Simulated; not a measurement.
# K2GaCl6, r2SCAN: a self-consistent calculation at fixed positions

Program: an electronic-structure code (development build), plane waves with its own PAW datasets. The cell is a known structure type with other elements put in, then strained and with its atoms displaced. It was generated, and needn't be a real material.

## Input

Lengths are in Å, energies in eV and positions fractional. Keys for the starting density, mixing and convergence are left out.

```yaml
crystal:
  lattice:
    - [-0.051462, 4.83507, 4.769099]
    - [4.909441, -0.084533, 4.80217]
    - [4.840501, 4.799201, -0.015593]
  atoms:
    - { symbol: K, position: [0.237303, 0.294007, 0.209884] }
    - { symbol: K, position: [0.730709, 0.74712, 0.77742] }
    - { symbol: Ga, position: [0.038776, 0.974765, 0.988404] }
    - { symbol: Cl, position: [0.727875, 0.231151, 0.293454] }
    - { symbol: Cl, position: [0.259059, 0.765694, 0.22239] }
    - { symbol: Cl, position: [0.229904, 0.748705, 0.758589] }
    - { symbol: Cl, position: [0.760601, 0.246134, 0.749305] }
    - { symbol: Cl, position: [0.247097, 0.297165, 0.734382] }
    - { symbol: Cl, position: [0.78331, 0.761327, 0.220148] }
kpoints:
  mp_grid: { grid: [3, 3, 3], shift: [0.0, 0.5, 0.0] }
magnetization:
  spin_polarized: false
scf:
  occupations: { method: fermi_dirac }
  lower_state_search: "off"
hamiltonian:
  pseudopotentials: { kind: paw }
  xc: r2scan
total_charge: 1
basis:
  ecutwfc: 500
```

## Result

- Free energy: -13391.4250 eV per cell, -1487.9361 eV per atom (its zero depends on the PAW datasets)
- Energy extrapolated to zero smearing: -13391.2538 eV per cell
- Valence electrons: 72
- k-points at the start of the run: 14
- Spin: not polarised

Electrons near each atom are the smooth valence density's integral over a sphere (radii in Å: K 1.40, Ga 1.40, Cl 1.28). The spheres may overlap, only waves up to 11 Å⁻¹ are summed, and the values aren't ionic charges.

| Atom | Electrons |
|---|---|
| K 1 | 7.79 |
| K 2 | 7.79 |
| Ga 3 | 12.09 |
| Cl 4 | 5.99 |
| Cl 5 | 6.18 |
| Cl 6 | 6.17 |
| Cl 7 | 6.04 |
| Cl 8 | 6.03 |
| Cl 9 | 6.14 |

Long-wave Fourier components of the smooth valence density, as its integral over the cell times exp(-iG·r), in electrons:

| h k l | d, Å | Re | Im |
|---|---|---|---|
| 0 1 0 | 5.672 | 9.09 | 2.37 |
| 1 0 0 | 5.620 | 11.9 | -2.90 |
| 0 0 1 | 5.567 | 14.5 | 1.28 |
| 1 1 1 | 5.543 | 9.87 | -0.07 |
| 0 1 1 | 4.900 | 7.57 | 4.95 |
| 1 0 1 | 4.858 | 7.98 | -3.87 |
| 1 1 0 | 4.793 | 8.11 | 3.44 |
| 1 -1 0 | 3.493 | 11.3 | -0.91 |
| 1 2 1 | 3.432 | 12.8 | 1.50 |
| 0 1 -1 | 3.429 | 11.9 | 4.54 |
| 1 0 -1 | 3.421 | 12.3 | -4.03 |
| 1 1 2 | 3.408 | 12.3 | 1.60 |
| 2 1 1 | 3.395 | 12.2 | 2.60 |
| 0 2 1 | 2.972 | 7.49 | 3.65 |

This state isn't known to be the ground state.
